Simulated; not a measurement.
# Hf2Si2Se2, a composed functional: a self-consistent calculation at fixed positions

Program: an electronic-structure code (development build), plane waves with its own PAW datasets. The cell is strained, with displaced atoms. It was generated, and needn't be a real material.

## Input

Lengths are in Å, energies in eV and positions fractional. Keys for the starting density, mixing and convergence are left out.

```yaml
crystal:
  lattice:
    - [3.560359, 0.115882, -0.023055]
    - [0.115882, 3.447696, -0.052562]
    - [-0.052841, -0.120474, 8.136085]
  atoms:
    - { symbol: Hf, position: [0.99718, 0.493279, 0.253745] }
    - { symbol: Hf, position: [0.502957, 0.001095, 0.738058] }
    - { symbol: Si, position: [0.013594, 0.926515, 0.020091] }
    - { symbol: Si, position: [0.53231, 0.518329, 0.991088] }
    - { symbol: Se, position: [0.966979, 0.56272, 0.593738] }
    - { symbol: Se, position: [0.536733, 0.989072, 0.397259] }
kpoints:
  mp_grid: { grid: [3, 3, 1], shift: [0, 0, 0] }
magnetization:
  spin_polarized: false
scf:
  occupations: { method: gaussian, width: 0.0129 }
hamiltonian:
  pseudopotentials: { kind: paw }
  xc: { exchange: pbe, correlation: pbe, exx: { coeff: 0.336 } }
basis:
  ecutwfc: 420
```

## Result

The hybrid ran on the mesh above. Its free energy and density were then corrected to a 5×5×3 mesh, by adding the change that a PBE run showed between the two meshes.

- Free energy: -43657.1598 eV per cell, -7276.1933 eV per atom (its zero depends on the PAW datasets)
- Valence electrons: 92
- k-points at the start of the run: 5
- Spin: not polarised

Electrons near each atom are the smooth valence density's integral over a sphere (radii in Å: Hf 1.40, Si 1.40, Se 1.40). The spheres may overlap, only waves up to 11 Å⁻¹ are summed, and the values aren't ionic charges.

| Atom | Electrons |
|---|---|
| Hf 1 | 24.21 |
| Hf 2 | 24.09 |
| Si 3 | 3.93 |
| Si 4 | 3.87 |
| Se 5 | 15.44 |
| Se 6 | 15.41 |

Long-wave Fourier components of the smooth valence density, as its integral over the cell times exp(-iG·r), in electrons:

| h k l | d, Å | Re | Im |
|---|---|---|---|
| 0 0 1 | 8.133 | -20.1 | -1.01 |
| 0 0 2 | 4.066 | -28.3 | -1.91 |
| 1 0 0 | 3.554 | 0.13 | 6.13 |
| 0 1 0 | 3.441 | 0.70 | 5.36 |
| 1 0 -1 | 3.271 | 0.33 | 20.0 |
| 1 0 1 | 3.243 | 0.78 | -27.7 |
| 0 1 -1 | 3.203 | 1.13 | -26.7 |
| 0 1 1 | 3.136 | -3.91 | 19.5 |
| 0 0 3 | 2.711 | 11.7 | 0.69 |
| 1 0 -2 | 2.692 | 1.17 | 16.7 |
| 0 1 -2 | 2.666 | -3.78 | -12.0 |
| 1 0 2 | 2.661 | 0.59 | -14.8 |
| 0 1 2 | 2.590 | 2.28 | 17.3 |
| 1 1 0 | 2.558 | -48.9 | 2.88 |

This state isn't known to be the ground state.
